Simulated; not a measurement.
# Al2YCd2, r2SCAN: a self-consistent calculation at fixed positions

Program: an electronic-structure code (development build), plane waves with its own PAW datasets. The cell is a known structure type with other elements put in, at an estimated volume. It was generated, and needn't be a real material.

## Input

Lengths are in Å, energies in eV and positions fractional. Keys for the starting density, mixing and convergence are left out.

```yaml
crystal:
  lattice:
    - [0.0, 4.506752, 0.0]
    - [4.506752, 0.0, 0.0]
    - [2.253376, 2.253376, -5.78307]
  atoms:
    - { symbol: Al, position: [0.75, 0.25, 0.5] }
    - { symbol: Al, position: [0.25, 0.75, 0.5] }
    - { symbol: "Y", position: [0.0, 0.0, 0.0] }
    - { symbol: Cd, position: [0.378, 0.378, 0.244] }
    - { symbol: Cd, position: [0.622, 0.622, 0.756] }
kpoints:
  mp_grid: { grid: [4, 4, 3], shift: [0.5, 0.5, 0.5] }
magnetization:
  spin_polarized: false
scf:
  occupations: { method: gaussian, width: 0.0558 }
  lower_state_search: "off"
hamiltonian:
  pseudopotentials: { kind: paw }
  xc: r2scan
basis:
  ecutwfc: 500
```

## Result

- Free energy: -21477.6501 eV per cell, -4295.5300 eV per atom (its zero depends on the PAW datasets)
- Energy extrapolated to zero smearing: -21477.6488 eV per cell
- Valence electrons: 57
- k-points at the start of the run: 16
- Spin: not polarised

Electrons near each atom are the smooth valence density's integral over a sphere (radii in Å: Al 1.40, Y 1.40, Cd 1.40). The spheres may overlap, only waves up to 11 Å⁻¹ are summed, and the values aren't ionic charges.

| Atom | Electrons |
|---|---|
| Al 1 | 1.97 |
| Al 2 | 1.97 |
| Y 3 | 8.65 |
| Cd 4 | 18.95 |
| Cd 5 | 18.95 |

Long-wave Fourier components of the smooth valence density, as its integral over the cell times exp(-iG·r), in electrons:

| h k l | d, Å | Re | Im |
|---|---|---|---|
| 0 0 1 | 5.783 | 6.04 | 0.00 |
| 0 1 0 | 4.199 | -16.2 | 0.00 |
| 0 1 1 | 4.199 | -16.2 | 0.00 |
| 1 0 0 | 4.199 | -16.2 | 0.00 |
| 1 0 1 | 4.199 | -16.2 | 0.00 |
| 1 1 1 | 3.187 | 32.2 | 0.00 |
| 1 -1 0 | 3.187 | 32.2 | 0.00 |
| 0 1 2 | 2.930 | 22.6 | 0.00 |
| 0 1 -1 | 2.930 | 22.6 | 0.00 |
| 1 0 2 | 2.930 | 22.6 | 0.00 |
| 1 0 -1 | 2.930 | 22.6 | 0.00 |
| 0 0 2 | 2.892 | -20.5 | 0.00 |
| 1 1 0 | 2.791 | 6.25 | 0.00 |
| 1 1 2 | 2.791 | 6.23 | 0.00 |

This state isn't known to be the ground state.
